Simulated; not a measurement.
# Cu2Ag2Se2, PBEsol +U: a self-consistent calculation at fixed positions

Program: an electronic-structure code (development build), plane waves with its own PAW datasets. The cell matches entry 9008069 of the Crystallography Open Database, at 1.027 times its volume per atom.

## Input

Lengths are in Å, energies in eV and positions fractional. Keys for the starting density, mixing and convergence are left out.

```yaml
crystal:
  lattice:
    - [4.141085, 0.0, 0.0]
    - [0.0, 4.105777, 0.0]
    - [0.0, 0.0, 6.365467]
  atoms:
    - { symbol: Cu, position: [0.25, 0.75, 0.105] }
    - { symbol: Cu, position: [0.75, 0.25, 0.895] }
    - { symbol: Ag, position: [0.25, 0.25, 0.449] }
    - { symbol: Ag, position: [0.75, 0.75, 0.551] }
    - { symbol: Se, position: [0.25, 0.25, 0.873] }
    - { symbol: Se, position: [0.75, 0.75, 0.127] }
kpoints:
  mp_grid: { grid: [4, 5, 3], shift: [0.0, 0.0, 0.0] }
magnetization:
  spin_polarized: true
scf:
  occupations: { method: tetrahedron }
hamiltonian:
  pseudopotentials: { kind: paw }
  xc: pbesol
  hubbard:
    projectors: all-electron-ortho-atomic
    sites: [{ species: Cu, l: d, u_eff: 1.79 }]
    double_counting: amf
basis:
  ecutwfc: 420
```

## Result

- Free energy: -39067.3689 eV per cell, -6511.2281 eV per atom (its zero depends on the PAW datasets)
- Valence electrons: 108
- k-points at the start of the run: 18
- Spin: collinear, with every site's spin moment under 0.01 μB

Electrons near each atom are the smooth valence density's integral over a sphere (radii in Å: Cu 1.40, Ag 1.40, Se 1.40). The spheres may overlap, only waves up to 11 Å⁻¹ are summed, and the values aren't ionic charges.

| Atom | Electrons |
|---|---|
| Cu 1 | 19.33 |
| Cu 2 | 19.33 |
| Ag 3 | 17.90 |
| Ag 4 | 17.90 |
| Se 5 | 15.62 |
| Se 6 | 15.62 |

Long-wave Fourier components of the smooth valence density, as the integral over the cell of the density times exp(-iG·r), in electrons:

| h k l | d, Å | Re | Im |
|---|---|---|---|
| 0 0 1 | 6.365 | 15.7 | 0.00 |
| 1 0 1 | 3.471 | -10.6 | 0.00 |
| 1 0 -1 | 3.471 | 10.6 | 0.00 |
| 0 1 1 | 3.450 | 27.1 | 0.00 |
| 0 1 -1 | 3.450 | -27.1 | 0.00 |
| 0 0 2 | 3.183 | 27.9 | 0.00 |
| 1 1 0 | 2.916 | -17.2 | 0.00 |
| 1 -1 0 | 2.916 | 17.2 | 0.00 |
| 1 1 1 | 2.651 | 29.4 | 0.00 |
| 1 1 -1 | 2.651 | 29.4 | 0.00 |
| 1 -1 1 | 2.651 | -29.4 | 0.00 |
| 1 -1 -1 | 2.651 | -29.4 | 0.00 |
| 1 0 2 | 2.523 | 6.47 | 0.00 |
| 1 0 -2 | 2.523 | -6.47 | 0.00 |

This state isn't known to be the ground state.
